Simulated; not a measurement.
# Mg7Au4, r2SCAN: a self-consistent calculation at fixed positions

Program: an electronic-structure code (development build), plane waves with its own PAW datasets. The cell is a crystal's, with a point defect. It was generated, and needn't be a real material.

## Input

Lengths are in Å, energies in eV and positions fractional. Keys for the starting density, mixing and convergence are left out.

```yaml
crystal:
  lattice:
    - [5.998991, 0.00118, 0.000328]
    - [0.000872, 4.435809, -0.001425]
    - [0.000443, -0.002603, 8.102809]
  atoms:
    - { symbol: Mg, position: [0.815365, 0.251514, 0.059941] }
    - { symbol: Mg, position: [0.682056, 0.70649, 0.576226] }
    - { symbol: Mg, position: [0.241745, 0.234066, 0.403875] }
    - { symbol: Au, position: [0.288032, 0.292081, 0.100178] }
    - { symbol: Au, position: [0.189338, 0.750361, 0.572089] }
    - { symbol: Au, position: [0.838472, 0.262539, 0.362946] }
    - { symbol: Au, position: [0.708909, 0.755002, 0.910113] }
    - { symbol: Mg, position: [0.478547, 0.201545, 0.772638] }
    - { symbol: Mg, position: [0.042556, 0.737934, 0.249548] }
    - { symbol: Mg, position: [0.034292, 0.239401, 0.707297] }
    - { symbol: Mg, position: [0.494992, 0.738502, 0.240811] }
kpoints:
  mp_grid: { grid: [3, 4, 3], shift: [0.0, 0.5, 0.0] }
magnetization:
  spin_polarized: false
scf:
  occupations: { method: fermi_dirac }
  lower_state_search: "off"
hamiltonian:
  pseudopotentials: { kind: paw }
  xc: r2scan
basis:
  ecutwfc: 500
```

## Result

- Free energy: -66141.5883 eV per cell, -6012.8717 eV per atom (its zero depends on the PAW datasets)
- Energy extrapolated to zero smearing: -66141.5185 eV per cell
- Valence electrons: 146
- k-points at the start of the run: 18
- Spin: not polarised

Electrons near each atom are the smooth valence density's integral over a sphere (radii in Å: Mg 1.40, Au 1.40). The spheres may overlap, only waves up to 11 Å⁻¹ are summed, and the values aren't ionic charges.

| Atom | Electrons |
|---|---|
| Mg 1 | 9.23 |
| Mg 2 | 8.95 |
| Mg 3 | 9.45 |
| Au 4 | 17.94 |
| Au 5 | 18.00 |
| Au 6 | 18.04 |
| Au 7 | 17.94 |
| Mg 8 | 8.94 |
| Mg 9 | 9.16 |
| Mg 10 | 9.02 |
| Mg 11 | 9.00 |

Long-wave Fourier components of the smooth valence density, as its integral over the cell times exp(-iG·r), in electrons:

| h k l | d, Å | Re | Im |
|---|---|---|---|
| 0 0 1 | 8.103 | -6.04 | -11.5 |
| 1 0 0 | 5.999 | 6.76 | 0.18 |
| 1 0 1 | 4.822 | -20.7 | 5.70 |
| 1 0 -1 | 4.821 | -9.26 | 19.4 |
| 0 1 0 | 4.436 | -4.33 | -7.50 |
| 0 0 2 | 4.051 | 0.16 | -5.03 |
| 0 1 -1 | 3.892 | 12.2 | -14.6 |
| 0 1 1 | 3.890 | -13.4 | -2.71 |
| 1 1 0 | 3.567 | -10.0 | -9.43 |
| 1 -1 0 | 3.566 | 8.57 | 9.35 |
| 1 0 2 | 3.358 | -25.6 | 2.01 |
| 1 0 -2 | 3.357 | 27.9 | 4.39 |
| 1 1 -1 | 3.265 | -17.4 | 17.9 |
| 1 -1 1 | 3.265 | 24.4 | 10.3 |

This state isn't known to be the ground state.
